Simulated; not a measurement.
# Ni2Mn6N2, PBE: a self-consistent calculation at fixed positions

Program: an electronic-structure code (development build), plane waves with its own PAW datasets. The cell is a slab in vacuum. It was generated, and needn't be a real material.

## Input

Lengths are in Å, energies in eV and positions fractional. Keys for the starting density, mixing and convergence are left out.

```yaml
crystal:
  lattice:
    - [3.860658, 0.0, 0.0]
    - [-0.090747, 3.833618, 0.0]
    - [0.0, 0.0, 17.133008]
  atoms:
    - { symbol: Ni, position: [0.041192, 0.038559, 0.047943] }
    - { symbol: Ni, position: [0.01697, 0.040545, 0.284999] }
    - { symbol: Mn, position: [0.510059, 0.573438, 0.050781] }
    - { symbol: Mn, position: [0.492742, 0.533111, 0.284432] }
    - { symbol: Mn, position: [0.039584, 0.515532, 0.171618] }
    - { symbol: Mn, position: [0.016935, 0.502078, 0.38965] }
    - { symbol: Mn, position: [0.480351, 0.004397, 0.163109] }
    - { symbol: Mn, position: [0.435215, 0.002834, 0.390737] }
    - { symbol: "N", position: [0.487907, 0.478119, 0.16323] }
    - { symbol: "N", position: [0.556196, 0.490246, 0.388155] }
kpoints:
  mp_grid: { grid: [5, 5, 1], shift: [0.0, 0.0, 0.0] }
magnetization:
  spin_polarized: false
scf:
  occupations: { method: fermi_dirac }
  lower_state_search: "off"
hamiltonian:
  pseudopotentials: { kind: paw }
  xc: pbe
basis:
  ecutwfc: 420
```

## Result

- Free energy: -35834.9067 eV per cell, -3583.4907 eV per atom (its zero depends on the PAW datasets)
- Energy extrapolated to zero smearing: -35834.5610 eV per cell
- Valence electrons: 136
- k-points at the start of the run: 13
- Spin: not polarised

Electrons near each atom are the smooth valence density's integral over a sphere (radii in Å: Ni 1.38, Mn 1.40, N 1.02). The spheres may overlap, only waves up to 11 Å⁻¹ are summed, and the values aren't ionic charges.

| Atom | Electrons |
|---|---|
| Ni 1 | 17.27 |
| Ni 2 | 17.58 |
| Mn 3 | 14.38 |
| Mn 4 | 15.12 |
| Mn 5 | 15.13 |
| Mn 6 | 15.07 |
| Mn 7 | 15.08 |
| Mn 8 | 14.84 |
| N 9 | 5.23 |
| N 10 | 5.17 |

Long-wave Fourier components of the smooth valence density, as the integral over the cell of the density times exp(-iG·r), in electrons:

| h k l | d, Å | Re | Im |
|---|---|---|---|
| 0 0 1 | 17.133 | 14.6 | -93.7 |
| 0 0 2 | 8.566 | -13.4 | -1.02 |
| 0 0 3 | 5.711 | 20.1 | -27.4 |
| 0 0 4 | 4.283 | -14.1 | -12.6 |
| 1 0 0 | 3.860 | -0.84 | -14.6 |
| 0 1 0 | 3.834 | -0.52 | 0.30 |
| 1 0 1 | 3.765 | -8.49 | -0.10 |
| 1 0 -1 | 3.765 | 11.4 | -2.45 |
| 0 1 1 | 3.741 | 4.12 | 4.21 |
| 0 1 -1 | 3.741 | 5.37 | 0.07 |
| 1 0 2 | 3.519 | -0.32 | 2.61 |
| 1 0 -2 | 3.519 | 0.33 | -0.91 |
| 0 1 2 | 3.499 | 5.21 | 0.35 |
| 0 1 -2 | 3.499 | 1.01 | 3.78 |

This state isn't known to be the ground state. Spin polarisation was switched off, and a magnetic state may lie much lower.
